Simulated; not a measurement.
# Pb3Br6, r2SCAN: a self-consistent calculation at fixed positions

Program: an electronic-structure code (development build), plane waves with its own PAW datasets. The cell is a known structure type with other elements put in, at an estimated volume. It was generated, and needn't be a real material.

## Input

Lengths are in Å, energies in eV and positions fractional. Keys for the starting density, mixing and convergence are left out.

```yaml
crystal:
  lattice:
    - [4.214929, 0.0, 0.0]
    - [-2.107465, 3.650238, 0.0]
    - [0.0, 0.0, 19.365367]
  atoms:
    - { symbol: Pb, position: [0.0, 0.0, 0.0] }
    - { symbol: Pb, position: [0.0, 0.0, 0.33333] }
    - { symbol: Pb, position: [0.66667, 0.33333, 0.66667] }
    - { symbol: Br, position: [0.0, 0.0, 0.579] }
    - { symbol: Br, position: [0.33333, 0.66667, 0.088] }
    - { symbol: Br, position: [0.66667, 0.33333, 0.912] }
    - { symbol: Br, position: [0.33333, 0.66667, 0.755] }
    - { symbol: Br, position: [0.66667, 0.33333, 0.245] }
    - { symbol: Br, position: [0.33333, 0.66667, 0.421] }
kpoints:
  mp_grid: { grid: [5, 5, 1], shift: [0.0, 0.0, 0.5] }
magnetization:
  spin_polarized: false
scf:
  occupations: { method: fermi_dirac }
  lower_state_search: "off"
hamiltonian:
  pseudopotentials: { kind: paw }
  xc: r2scan
basis:
  ecutwfc: 500
```

## Result

- Free energy: -52528.8258 eV per cell, -5836.5362 eV per atom (its zero depends on the PAW datasets)
- Energy extrapolated to zero smearing: -52528.8258 eV per cell
- Valence electrons: 84
- k-points at the start of the run: 5
- Spin: not polarised

Electrons near each atom are the smooth valence density's integral over a sphere (radii in Å: Pb 1.40, Br 1.40). The spheres may overlap, only waves up to 11 Å⁻¹ are summed, and the values aren't ionic charges.

| Atom | Electrons |
|---|---|
| Pb 1 | 11.85 |
| Pb 2 | 11.85 |
| Pb 3 | 11.85 |
| Br 4 | 6.09 |
| Br 5 | 6.09 |
| Br 6 | 6.09 |
| Br 7 | 6.09 |
| Br 8 | 6.09 |
| Br 9 | 6.09 |

Long-wave Fourier components of the smooth valence density, as the integral over the cell of the density times exp(-iG·r), in electrons:

| h k l | d, Å | Re | Im |
|---|---|---|---|
| 0 0 1 | 19.365 | 0.04 | 0.00 |
| 0 0 2 | 9.683 | -0.05 | 0.00 |
| 0 0 3 | 6.455 | 32.1 | 0.00 |
| 0 0 4 | 4.841 | -0.08 | 0.00 |
| 0 0 5 | 3.873 | 0.13 | 0.00 |
| 0 1 0 | 3.650 | 7.41 | -4.28 |
| 1 0 0 | 3.650 | 7.41 | 4.28 |
| 1 -1 0 | 3.650 | 7.41 | -4.28 |
| 0 1 1 | 3.587 | 6.49 | -7.70 |
| 0 1 -1 | 3.587 | -3.44 | 9.47 |
| 1 0 1 | 3.587 | -3.44 | -9.47 |
| 1 0 -1 | 3.587 | 6.49 | 7.70 |
| 1 -1 1 | 3.587 | 6.49 | -7.70 |
| 1 -1 -1 | 3.587 | -3.44 | 9.47 |

This state isn't known to be the ground state.
